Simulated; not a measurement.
# OsNa2O6H4, a composed functional: a self-consistent calculation at fixed positions

Program: an electronic-structure code (development build), plane waves with its own PAW datasets. The cell is a known structure type with other elements put in, at an estimated volume. It was generated, and needn't be a real material.

## Input

Lengths are in Å, energies in eV and positions fractional. Keys for the starting density, mixing and convergence are left out.

```yaml
crystal:
  lattice:
    - [0.0, 5.2488178, 0.0]
    - [5.2488178, 0.0, 0.0]
    - [2.6244089, 2.6244089, -4.42460236]
  atoms:
    - { symbol: Os, position: [0.5, 0.5, 0.0] }
    - { symbol: Na, position: [0.25, 0.75, 0.5] }
    - { symbol: Na, position: [0.75, 0.25, 0.5] }
    - { symbol: O, position: [0.3147, 0.3147, 0.3706] }
    - { symbol: O, position: [0.6853, 0.6853, 0.6294] }
    - { symbol: O, position: [0.752, 0.752, 0.0] }
    - { symbol: O, position: [0.752, 0.248, 0.0] }
    - { symbol: O, position: [0.248, 0.248, 0.0] }
    - { symbol: O, position: [0.248, 0.752, 0.0] }
    - { symbol: H, position: [0.874797, 0.874797, 0.0] }
    - { symbol: H, position: [0.874797, 0.125203, 0.0] }
    - { symbol: H, position: [0.125203, 0.125203, 0.0] }
    - { symbol: H, position: [0.125203, 0.874797, 0.0] }
kpoints:
  mp_grid: { grid: [4, 4, 4], shift: [0.0, 0.0, 0.5] }
magnetization:
  spin_polarized: false
scf:
  occupations: { method: fermi_dirac }
  lower_state_search: "off"
hamiltonian:
  pseudopotentials: { kind: paw }
  xc: { exchange: { rpw86: 0.85, b88: 0.15 }, correlation: lyp }
basis:
  ecutwfc: 420
```

## Result

- Free energy: -17927.0872 eV per cell, -1379.0067 eV per atom (its zero depends on the PAW datasets)
- Energy extrapolated to zero smearing: -17927.0343 eV per cell
- Valence electrons: 74
- k-points at the start of the run: 11
- Spin: not polarised

Electrons near each atom are the smooth valence density's integral over a sphere (radii in Å: Os 1.40, Na 1.40, O 0.95, H 0.66). The spheres may overlap, only waves up to 11 Å⁻¹ are summed, and the values aren't ionic charges.

| Atom | Electrons |
|---|---|
| Os 1 | 17.52 |
| Na 2 | 8.18 |
| Na 3 | 8.18 |
| O 4 | 5.94 |
| O 5 | 5.94 |
| O 6 | 6.04 |
| O 7 | 6.04 |
| O 8 | 6.04 |
| O 9 | 6.04 |
| H 10 | 1.24 |
| H 11 | 1.24 |
| H 12 | 1.24 |
| H 13 | 1.24 |

Long-wave Fourier components of the smooth valence density, as its integral over the cell times exp(-iG·r), in electrons:

| h k l | d, Å | Re | Im |
|---|---|---|---|
| 0 1 0 | 4.514 | -13.8 | 0.00 |
| 0 1 1 | 4.514 | -13.8 | 0.00 |
| 1 0 0 | 4.514 | -13.8 | 0.00 |
| 1 0 1 | 4.514 | -13.8 | 0.00 |
| 0 0 1 | 4.425 | 13.6 | 0.00 |
| 1 1 1 | 3.712 | 7.21 | 0.00 |
| 1 -1 0 | 3.712 | 7.21 | 0.00 |
| 1 1 0 | 2.844 | 16.1 | 0.00 |
| 1 1 2 | 2.844 | 16.1 | 0.00 |
| 1 -1 1 | 2.844 | 16.1 | 0.00 |
| 1 -1 -1 | 2.844 | 16.1 | 0.00 |
| 0 2 1 | 2.624 | 11.7 | 0.00 |
| 2 0 1 | 2.624 | 11.7 | 0.00 |
| 0 1 2 | 2.571 | 1.54 | 0.00 |

This state isn't known to be the ground state.
